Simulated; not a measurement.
# As8Br2P2Si, r2SCAN: a self-consistent calculation at fixed positions

Program: an electronic-structure code (development build), plane waves with its own PAW datasets. The cell is a crystal's, with a point defect. It was generated, and needn't be a real material.

## Input

Lengths are in Å, energies in eV and positions fractional. Keys for the starting density, mixing and convergence are left out.

```yaml
crystal:
  lattice:
    - [-4.230728, 4.180407, 3.7439]
    - [4.214456, -4.243159, 3.796895]
    - [4.298037, 4.310468, -3.815447]
  atoms:
    - { symbol: As, position: [0.745587, 0.812588, 0.964399] }
    - { symbol: As, position: [0.769531, 0.315822, 0.050139] }
    - { symbol: As, position: [0.356611, 0.778503, 0.558287] }
    - { symbol: As, position: [0.772999, 0.750733, 0.438332] }
    - { symbol: As, position: [0.287, 0.238246, 0.05731] }
    - { symbol: As, position: [0.203411, 0.266014, 0.559425] }
    - { symbol: As, position: [0.664909, 0.239299, 0.445366] }
    - { symbol: As, position: [0.253508, 0.676907, 0.959074] }
    - { symbol: Br, position: [0.869597, 0.126857, 0.756118] }
    - { symbol: Br, position: [0.121699, 0.881341, 0.245839] }
    - { symbol: P, position: [0.627624, 0.360989, 0.244831] }
    - { symbol: P, position: [0.370318, 0.61376, 0.744207] }
    - { symbol: Si, position: [0.170066, 0.877516, 0.755718] }
kpoints:
  mp_grid: { grid: [3, 3, 3], shift: [0.0, 0.0, 0.5] }
magnetization:
  spin_polarized: false
scf:
  occupations: { method: fermi_dirac }
  lower_state_search: "off"
hamiltonian:
  pseudopotentials: { kind: paw }
  xc: r2scan
basis:
  ecutwfc: 500
```

## Result

- Free energy: -46644.3646 eV per cell, -3588.0280 eV per atom (its zero depends on the PAW datasets)
- Energy extrapolated to zero smearing: -46644.2275 eV per cell
- Valence electrons: 148
- k-points at the start of the run: 14
- Spin: not polarised

Electrons near each atom are the smooth valence density's integral over a sphere (radii in Å: As 1.40, Br 1.40, P 1.39, Si 1.40). The spheres may overlap, only waves up to 11 Å⁻¹ are summed, and the values aren't ionic charges.

| Atom | Electrons |
|---|---|
| As 1 | 14.03 |
| As 2 | 14.27 |
| As 3 | 14.40 |
| As 4 | 13.99 |
| As 5 | 14.38 |
| As 6 | 14.23 |
| As 7 | 14.37 |
| As 8 | 14.41 |
| Br 9 | 6.21 |
| Br 10 | 6.16 |
| P 11 | 6.46 |
| P 12 | 6.32 |
| Si 13 | 3.37 |

Long-wave Fourier components of the smooth valence density, as its integral over the cell times exp(-iG·r), in electrons:

| h k l | d, Å | Re | Im |
|---|---|---|---|
| 0 0 1 | 6.059 | 1.73 | 0.44 |
| 1 -1 0 | 5.964 | 1.13 | 4.60 |
| 0 1 -1 | 5.685 | 6.67 | -2.63 |
| 1 0 -1 | 5.656 | -10.0 | -2.21 |
| 0 1 0 | 5.632 | 1.32 | -0.12 |
| 1 0 0 | 5.591 | -7.49 | -0.57 |
| 1 -1 -1 | 4.256 | 22.5 | 2.28 |
| 1 -1 1 | 4.245 | -24.9 | -1.56 |
| 1 1 -1 | 3.770 | -0.01 | 4.62 |
| 0 1 -2 | 3.433 | 17.8 | -1.67 |
| 1 0 -2 | 3.429 | 16.8 | 2.20 |
| 0 1 1 | 3.398 | -15.7 | 1.06 |
| 1 -2 1 | 3.393 | 10.5 | -1.75 |
| 1 0 1 | 3.386 | 19.2 | 0.19 |

This state isn't known to be the ground state.
